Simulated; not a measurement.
# ZrAs, a composed functional: a self-consistent calculation at fixed positions

Program: an electronic-structure code (development build), plane waves with its own PAW datasets. The cell is a known structure type with other elements put in, then strained and with its atoms displaced. It was generated, and needn't be a real material.

## Input

Lengths are in Å, energies in eV and positions fractional. Keys for the starting density, mixing and convergence are left out.

```yaml
crystal:
  lattice:
    - [-0.030877, 2.663042, 2.755727]
    - [2.881946, -0.057092, 2.781942]
    - [2.897163, 2.704475, -0.07231]
  atoms:
    - { symbol: Zr, position: [0.001449, 0.007849, 0.028061] }
    - { symbol: As, position: [0.504266, 0.476638, 0.497846] }
kpoints:
  mp_grid: { grid: [6, 6, 6], shift: [0.0, 0.0, 0.0] }
magnetization:
  spin_polarized: false
scf:
  occupations: { method: tetrahedron }
  lower_state_search: "off"
hamiltonian:
  pseudopotentials: { kind: paw }
  xc: { exchange: r2scan, correlation: pbesol }
basis:
  ecutwfc: 500
```

## Result

- Free energy: -9074.6205 eV per cell, -4537.3103 eV per atom (its zero depends on the PAW datasets)
- Valence electrons: 27
- k-points at the start of the run: 112
- Spin: not polarised

Electrons near each atom are the smooth valence density's integral over a sphere (radii in Å: Zr 1.40, As 1.40). The spheres may overlap, only waves up to 11 Å⁻¹ are summed, and the values aren't ionic charges.

| Atom | Electrons |
|---|---|
| Zr 1 | 9.89 |
| As 2 | 14.40 |

Long-wave Fourier components of the smooth valence density, as its integral over the cell times exp(-iG·r), in electrons:

| h k l | d, Å | Re | Im |
|---|---|---|---|
| 0 0 1 | 3.288 | -4.39 | -1.30 |
| 0 1 0 | 3.266 | -4.18 | -1.91 |
| 1 0 0 | 3.220 | -4.29 | 0.23 |
| 1 1 1 | 3.175 | -4.37 | -2.89 |
| 0 1 1 | 2.905 | 15.3 | 0.30 |
| 1 1 0 | 2.803 | 14.9 | 0.83 |
| 1 0 1 | 2.711 | 14.4 | -1.07 |
| 1 0 -1 | 2.034 | 10.5 | 0.25 |
| 1 2 1 | 2.001 | 9.91 | 1.10 |
| 1 -1 0 | 1.988 | 10.1 | -1.09 |
| 0 1 -1 | 1.985 | 10.0 | 1.32 |
| 1 1 2 | 1.976 | 9.78 | -0.19 |
| 2 1 1 | 1.915 | 9.54 | 0.04 |
| 0 1 2 | 1.745 | -3.82 | -1.95 |

This state isn't known to be the ground state.
